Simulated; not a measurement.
# Li2Tm2Bi4, r2SCAN: a self-consistent calculation at fixed positions

Program: an electronic-structure code (development build), plane waves with its own PAW datasets. The cell is a known structure type with other elements put in, at an estimated volume. It was generated, and needn't be a real material.

## Input

Lengths are in Å, energies in eV and positions fractional. Keys for the starting density, mixing and convergence are left out.

```yaml
crystal:
  lattice:
    - [2.0395255, 1.17751862, 6.74810593]
    - [-2.0395255, 3.53256674, 0.0]
    - [6.11857649, -1.17751862, -6.74810593]
  atoms:
    - { symbol: Li, position: [0.0, 0.0, 0.0] }
    - { symbol: Li, position: [0.5, 0.0, 0.5] }
    - { symbol: Tm, position: [0.0, 0.5, 0.5], spin: 2.0 }
    - { symbol: Tm, position: [0.5, 0.5, 0.0], spin: -2.0 }
    - { symbol: Bi, position: [0.48944, 0.75528, 0.75528] }
    - { symbol: Bi, position: [0.98944, 0.75528, 0.25528] }
    - { symbol: Bi, position: [0.01056, 0.24472, 0.74472] }
    - { symbol: Bi, position: [0.51056, 0.24472, 0.24472] }
kpoints:
  mp_grid: { grid: [3, 5, 3], shift: [0.0, 0.5, 0.5] }
magnetization:
  spin_polarized: true
scf:
  occupations: { method: gaussian, width: 0.1927 }
hamiltonian:
  pseudopotentials: { kind: paw }
  xc: r2scan
basis:
  ecutwfc: 500
```

## Result

- Free energy: -75901.2184 eV per cell, -9487.6523 eV per atom (its zero depends on the PAW datasets)
- Energy extrapolated to zero smearing: -75901.1492 eV per cell
- Valence electrons: 112
- k-points at the start of the run: 23
- Spin: collinear
- Total spin moment of the cell: about 0.0 μB

Electrons near each atom are the smooth valence density's integral over a sphere (radii in Å: Li 1.40, Tm 1.40, Bi 1.40). The spheres may overlap, only waves up to 11 Å⁻¹ are summed, and the values aren't ionic charges. The spin moments are the program's own, from other spheres that don't overlap.

| Atom | Electrons | Spin moment, μB |
|---|---|---|
| Li 1 | 2.58 | 0.00 |
| Li 2 | 2.58 | 0.00 |
| Tm 3 | 21.09 | 1.70 |
| Tm 4 | 21.09 | -1.70 |
| Bi 5 | 13.08 | 0.00 |
| Bi 6 | 13.08 | 0.00 |
| Bi 7 | 13.08 | 0.00 |
| Bi 8 | 13.08 | 0.00 |

Long-wave Fourier components of the smooth valence density, as its integral over the cell times exp(-iG·r), in electrons:

| h k l | d, Å | Re | Im |
|---|---|---|---|
| 1 0 -1 | 6.748 | -41.8 | 0.00 |
| 0 1 0 | 3.480 | -28.7 | 0.00 |
| 0 1 -2 | 3.480 | -28.7 | 0.00 |
| 1 0 1 | 3.480 | -28.7 | 0.00 |
| 2 0 -2 | 3.374 | 2.26 | 0.00 |
| 1 1 -1 | 3.335 | 1.83 | 0.00 |
| 1 -1 1 | 3.335 | 1.83 | 0.00 |
| 0 0 2 | 3.335 | 1.83 | 0.00 |
| 1 -1 -1 | 2.897 | 64.3 | 0.00 |
| 1 1 -3 | 2.897 | 64.3 | 0.00 |
| 2 0 0 | 2.897 | 64.3 | 0.00 |
| 2 -1 0 | 2.662 | -21.0 | 0.00 |
| 2 1 -2 | 2.662 | -21.0 | 0.00 |
| 1 0 -3 | 2.662 | -21.0 | 0.00 |

This state isn't known to be the ground state. An open f shell has many self-consistent states, and a run often ends in a higher one.
